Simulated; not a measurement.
# F6PdCs2, PBE with spin-orbit coupling: a self-consistent calculation at fixed positions

Program: an electronic-structure code (development build), plane waves with its own PAW datasets. The cell is strained, with displaced atoms. It was generated, and needn't be a real material.

## Input

Lengths are in Å, energies in eV and positions fractional. Keys for the starting density, mixing and convergence are left out.

```yaml
crystal:
  lattice:
    - [-0.000931, 4.636877, 4.616611]
    - [4.639344, -0.006842, 4.622522]
    - [4.615762, 4.619205, 0.01674]
  atoms:
    - { symbol: F, position: [0.809358, 0.196449, 0.20438] }
    - { symbol: F, position: [0.189858, 0.790283, 0.234121] }
    - { symbol: F, position: [0.203361, 0.805317, 0.803662] }
    - { symbol: F, position: [0.788584, 0.201751, 0.811541] }
    - { symbol: F, position: [0.183796, 0.210899, 0.82994] }
    - { symbol: F, position: [0.768597, 0.786034, 0.219102] }
    - { symbol: Pd, position: [0.975537, 0.996417, 0.004311] }
    - { symbol: Cs, position: [0.23874, 0.232168, 0.267726] }
    - { symbol: Cs, position: [0.768498, 0.737982, 0.750174] }
kpoints:
  mp_grid: { grid: [4, 4, 4], shift: [0.5, 0.5, 0.5] }
magnetization:
  noncollinear: true
  spin_orbit: true
scf:
  occupations: { method: fermi_dirac }
hamiltonian:
  pseudopotentials: { kind: paw_fr }
  xc: pbe
basis:
  ecutwfc: 420
```

## Result

- Free energy: -23176.8788 eV per cell, -2575.2088 eV per atom (its zero depends on the PAW datasets)
- Energy extrapolated to zero smearing: -23176.8787 eV per cell
- Valence electrons: 78
- k-points at the start of the run: 32
- Spin: spinor wavefunctions, with every site's spin moment under 0.01 μB

Electrons near each atom are the smooth valence density's integral over a sphere (radii in Å: F 0.96, Pd 1.40, Cs 1.40). The spheres may overlap, only waves up to 11 Å⁻¹ are summed, and the values aren't ionic charges.

| Atom | Electrons |
|---|---|
| F 1 | 6.72 |
| F 2 | 6.64 |
| F 3 | 6.74 |
| F 4 | 6.78 |
| F 5 | 6.66 |
| F 6 | 6.67 |
| Pd 7 | 18.53 |
| Cs 8 | 6.69 |
| Cs 9 | 6.69 |

Long-wave Fourier components of the smooth valence density, as its integral over the cell times exp(-iG·r), in electrons:

| h k l | d, Å | Re | Im |
|---|---|---|---|
| 0 1 0 | 5.353 | 26.4 | 0.51 |
| 1 0 0 | 5.344 | 27.7 | 2.82 |
| 1 1 1 | 5.342 | 23.9 | 1.65 |
| 0 0 1 | 5.316 | 25.9 | -1.70 |
| 1 0 1 | 4.631 | 18.1 | 2.59 |
| 0 1 1 | 4.628 | 18.6 | -3.50 |
| 1 1 0 | 4.611 | 17.8 | 0.58 |
| 1 -1 0 | 3.282 | 11.8 | 2.24 |
| 1 2 1 | 3.275 | 10.7 | 3.06 |
| 2 1 1 | 3.272 | 9.97 | 0.49 |
| 1 1 2 | 3.265 | 11.1 | 2.30 |
| 0 1 -1 | 3.264 | 11.2 | -1.33 |
| 1 0 -1 | 3.259 | 11.8 | 2.13 |
| 0 2 1 | 2.797 | 6.46 | 0.06 |

This state isn't known to be the ground state.
